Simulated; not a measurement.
# Fe3P3Mn3, PBE: a self-consistent calculation at fixed positions

Program: an electronic-structure code (development build), plane waves with its own PAW datasets. The cell is a known structure type with other elements put in, at an estimated volume. It was generated, and needn't be a real material.

## Input

Lengths are in Å, energies in eV and positions fractional. Keys for the starting density, mixing and convergence are left out.

```yaml
crystal:
  lattice:
    - [6.183597, 0.0, 0.0]
    - [-3.091799, 5.355155, 0.0]
    - [0.0, 0.0, 3.499069]
  atoms:
    - { symbol: Fe, position: [0.2557, 0.0, 0.0] }
    - { symbol: Fe, position: [0.7443, 0.7443, 0.0] }
    - { symbol: Fe, position: [0.0, 0.2557, 0.0] }
    - { symbol: P, position: [0.3333, 0.6667, 0.0] }
    - { symbol: P, position: [0.6667, 0.3333, 0.0] }
    - { symbol: P, position: [0.0, 0.0, 0.5] }
    - { symbol: Mn, position: [0.59, 0.0, 0.5] }
    - { symbol: Mn, position: [0.41, 0.41, 0.5] }
    - { symbol: Mn, position: [0.0, 0.59, 0.5] }
kpoints:
  mp_grid: { grid: [4, 4, 5], shift: [0.0, 0.0, 0.0] }
magnetization:
  spin_polarized: false
scf:
  occupations: { method: fermi_dirac }
  lower_state_search: "off"
hamiltonian:
  pseudopotentials: { kind: paw }
  xc: pbe
basis:
  ecutwfc: 420
```

## Result

- Free energy: -27406.7397 eV per cell, -3045.1933 eV per atom (its zero depends on the PAW datasets)
- Energy extrapolated to zero smearing: -27406.4476 eV per cell
- Valence electrons: 108
- k-points at the start of the run: 21
- Spin: not polarised

Electrons near each atom are the smooth valence density's integral over a sphere (radii in Å: Fe 1.40, P 1.39, Mn 1.40). The spheres may overlap, only waves up to 11 Å⁻¹ are summed, and the values aren't ionic charges.

| Atom | Electrons |
|---|---|
| Fe 1 | 16.04 |
| Fe 2 | 16.03 |
| Fe 3 | 16.04 |
| P 4 | 4.91 |
| P 5 | 4.91 |
| P 6 | 5.10 |
| Mn 7 | 14.47 |
| Mn 8 | 14.47 |
| Mn 9 | 14.47 |

Long-wave Fourier components of the smooth valence density, as the integral over the cell of the density times exp(-iG·r), in electrons:

| h k l | d, Å | Re | Im |
|---|---|---|---|
| 0 1 0 | 5.355 | 4.16 | 0.00 |
| 1 0 0 | 5.355 | 4.16 | 0.00 |
| 1 -1 0 | 5.355 | 4.15 | 0.00 |
| 0 0 1 | 3.499 | 5.58 | 0.00 |
| 1 1 0 | 3.092 | -20.3 | -3.22 |
| 1 -2 0 | 3.092 | -20.3 | -3.22 |
| 2 -1 0 | 3.092 | -20.3 | 3.22 |
| 0 1 1 | 2.929 | 14.2 | 0.00 |
| 0 1 -1 | 2.929 | 14.2 | 0.00 |
| 1 0 1 | 2.929 | 14.2 | 0.00 |
| 1 0 -1 | 2.929 | 14.2 | 0.00 |
| 1 -1 1 | 2.929 | 14.2 | 0.00 |
| 1 -1 -1 | 2.929 | 14.2 | 0.00 |
| 0 2 0 | 2.678 | 7.19 | 0.00 |

This state isn't known to be the ground state. Spin polarisation was switched off, and a magnetic state may lie much lower.
